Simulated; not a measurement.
# O6Ba2MoZr, a composed functional: a self-consistent calculation at fixed positions

Program: an electronic-structure code (development build), plane waves with its own PAW datasets. The cell is a known structure type with other elements put in, then strained and with its atoms displaced. It was generated, and needn't be a real material.

## Input

Lengths are in Å, energies in eV and positions fractional. Keys for the starting density, mixing and convergence are left out.

```yaml
crystal:
  lattice:
    - [0.014887, 4.204873, 4.181229]
    - [4.16615, 0.013155, 4.182962]
    - [4.16846, 4.208915, 0.010845]
  atoms:
    - { symbol: O, position: [0.761967, 0.219457, 0.250532] }
    - { symbol: O, position: [0.229648, 0.749242, 0.292875] }
    - { symbol: O, position: [0.240705, 0.715461, 0.759883] }
    - { symbol: O, position: [0.744061, 0.258888, 0.769905] }
    - { symbol: O, position: [0.233182, 0.252532, 0.732665] }
    - { symbol: O, position: [0.770701, 0.743164, 0.244952] }
    - { symbol: Ba, position: [0.273907, 0.281902, 0.219846] }
    - { symbol: Ba, position: [0.76499, 0.757353, 0.733562] }
    - { symbol: Mo, position: [0.505313, 0.488551, 0.477254] }
    - { symbol: Zr, position: [0.024907, 0.973894, 0.977977] }
kpoints:
  mp_grid: { grid: [4, 4, 4], shift: [0.0, 0.0, 0.0] }
magnetization:
  spin_polarized: false
scf:
  occupations: { method: fermi_dirac, width: 0.0275 }
  lower_state_search: "off"
hamiltonian:
  pseudopotentials: { kind: paw }
  xc: { exchange: r2scan, correlation: pbesol }
basis:
  ecutwfc: 500
```

## Result

- Free energy: -24559.4237 eV per cell, -2455.9424 eV per atom (its zero depends on the PAW datasets)
- Energy extrapolated to zero smearing: -24559.4124 eV per cell
- Valence electrons: 82
- k-points at the start of the run: 36
- Spin: not polarised

Electrons near each atom are the smooth valence density's integral over a sphere (radii in Å: O 0.95, Ba 1.40, Mo 1.40, Zr 1.40). The spheres may overlap, only waves up to 11 Å⁻¹ are summed, and the values aren't ionic charges.

| Atom | Electrons |
|---|---|
| O 1 | 5.73 |
| O 2 | 5.76 |
| O 3 | 5.79 |
| O 4 | 5.72 |
| O 5 | 5.75 |
| O 6 | 5.74 |
| Ba 7 | 7.39 |
| Ba 8 | 7.38 |
| Mo 9 | 12.66 |
| Zr 10 | 10.53 |

Long-wave Fourier components of the smooth valence density, as its integral over the cell times exp(-iG·r), in electrons:

| h k l | d, Å | Re | Im |
|---|---|---|---|
| 1 1 1 | 4.840 | -0.22 | -0.66 |
| 0 0 1 | 4.824 | -2.30 | -0.10 |
| 0 1 0 | 4.820 | -3.84 | 0.67 |
| 1 0 0 | 4.817 | 0.11 | -0.85 |
| 1 0 1 | 4.200 | 17.3 | 2.09 |
| 1 1 0 | 4.177 | 17.4 | 5.76 |
| 0 1 1 | 4.160 | 16.6 | 0.91 |
| 2 1 1 | 2.965 | 10.7 | 1.00 |
| 1 1 2 | 2.962 | 10.5 | 7.45 |
| 0 1 -1 | 2.958 | 10.4 | -1.07 |
| 1 2 1 | 2.952 | 10.5 | -3.34 |
| 1 -1 0 | 2.950 | 10.7 | -1.90 |
| 1 0 -1 | 2.943 | 9.79 | -1.72 |
| 2 1 2 | 2.534 | 0.25 | -1.02 |

This state isn't known to be the ground state.
